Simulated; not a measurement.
# Se4Ni4EuO, a composed functional: a self-consistent calculation at fixed positions

Program: an electronic-structure code (development build), plane waves with its own PAW datasets. The cell is a stack of two films. It was generated, and needn't be a real material.

## Input

Lengths are in Å, energies in eV and positions fractional. Keys for the starting density, mixing and convergence are left out.

```yaml
crystal:
  lattice:
    - [3.613064, -0.014366, -0.020082]
    - [1.794091, 3.249072, -0.079425]
    - [-0.075811, -0.302446, 13.647325]
  atoms:
    - { symbol: Se, position: [0.709041, 0.772148, 0.06104] }
    - { symbol: Se, position: [0.598026, 0.85937, 0.418269] }
    - { symbol: Se, position: [0.944667, 0.162083, 0.226796] }
    - { symbol: Se, position: [0.921295, 0.167975, 0.605464] }
    - { symbol: Ni, position: [0.144492, 0.509254, 0.334038] }
    - { symbol: Ni, position: [0.416231, 0.3901, 0.704842] }
    - { symbol: Ni, position: [0.328407, 0.405106, 0.133866] }
    - { symbol: Ni, position: [0.231543, 0.407114, 0.502357] }
    - { symbol: Eu, position: [0.20143, 0.474773, 0.921432] }
    - { symbol: O, position: [0.544877, 0.860682, 0.822793] }
kpoints:
  mp_grid: { grid: [6, 6, 2], shift: [0.0, 0.0, 0.0] }
magnetization:
  spin_polarized: false
scf:
  occupations: { method: cold, width: 0.2066 }
  lower_state_search: "off"
hamiltonian:
  pseudopotentials: { kind: paw }
  xc:
    exchange: { pbe: { weight: 1.0, kappa: 1.077, mu: 0.2624 } }
    correlation: lda
basis:
  ecutwfc: 420
```

## Result

- Free energy: -55161.3056 eV per cell, -5516.1306 eV per atom (its zero depends on the PAW datasets)
- Energy extrapolated to zero smearing: -55161.3236 eV per cell
- Valence electrons: 159
- k-points at the start of the run: 40
- Spin: not polarised

Electrons near each atom are the smooth valence density's integral over a sphere (radii in Å: Se 1.40, Ni 1.38, Eu 1.40, O 0.95). The spheres may overlap, only waves up to 11 Å⁻¹ are summed, and the values aren't ionic charges.

| Atom | Electrons |
|---|---|
| Se 1 | 15.57 |
| Se 2 | 15.61 |
| Se 3 | 15.26 |
| Se 4 | 15.36 |
| Ni 5 | 18.11 |
| Ni 6 | 17.51 |
| Ni 7 | 18.14 |
| Ni 8 | 18.10 |
| Eu 9 | 14.95 |
| O 10 | 5.58 |

Long-wave Fourier components of the smooth valence density, as its integral over the cell times exp(-iG·r), in electrons:

| h k l | d, Å | Re | Im |
|---|---|---|---|
| 0 0 1 | 13.637 | -11.9 | -17.5 |
| 0 0 2 | 6.819 | 4.77 | -10.9 |
| 0 0 3 | 4.546 | -0.22 | -8.66 |
| 0 0 4 | 3.409 | -12.0 | 7.72 |
| 0 1 0 | 3.254 | -35.2 | -21.3 |
| 0 1 -1 | 3.196 | -7.87 | 12.4 |
| 1 0 0 | 3.170 | -1.52 | -26.0 |
| 1 1 0 | 3.148 | -25.8 | 38.3 |
| 0 1 1 | 3.134 | 4.20 | 15.6 |
| 1 0 1 | 3.095 | -7.92 | -9.29 |
| 1 1 -1 | 3.088 | -2.69 | -12.4 |
| 1 0 -1 | 3.080 | -6.48 | 21.5 |
| 1 1 1 | 3.047 | -1.64 | 14.2 |
| 0 1 -2 | 2.988 | 25.1 | 18.3 |

This state isn't known to be the ground state.
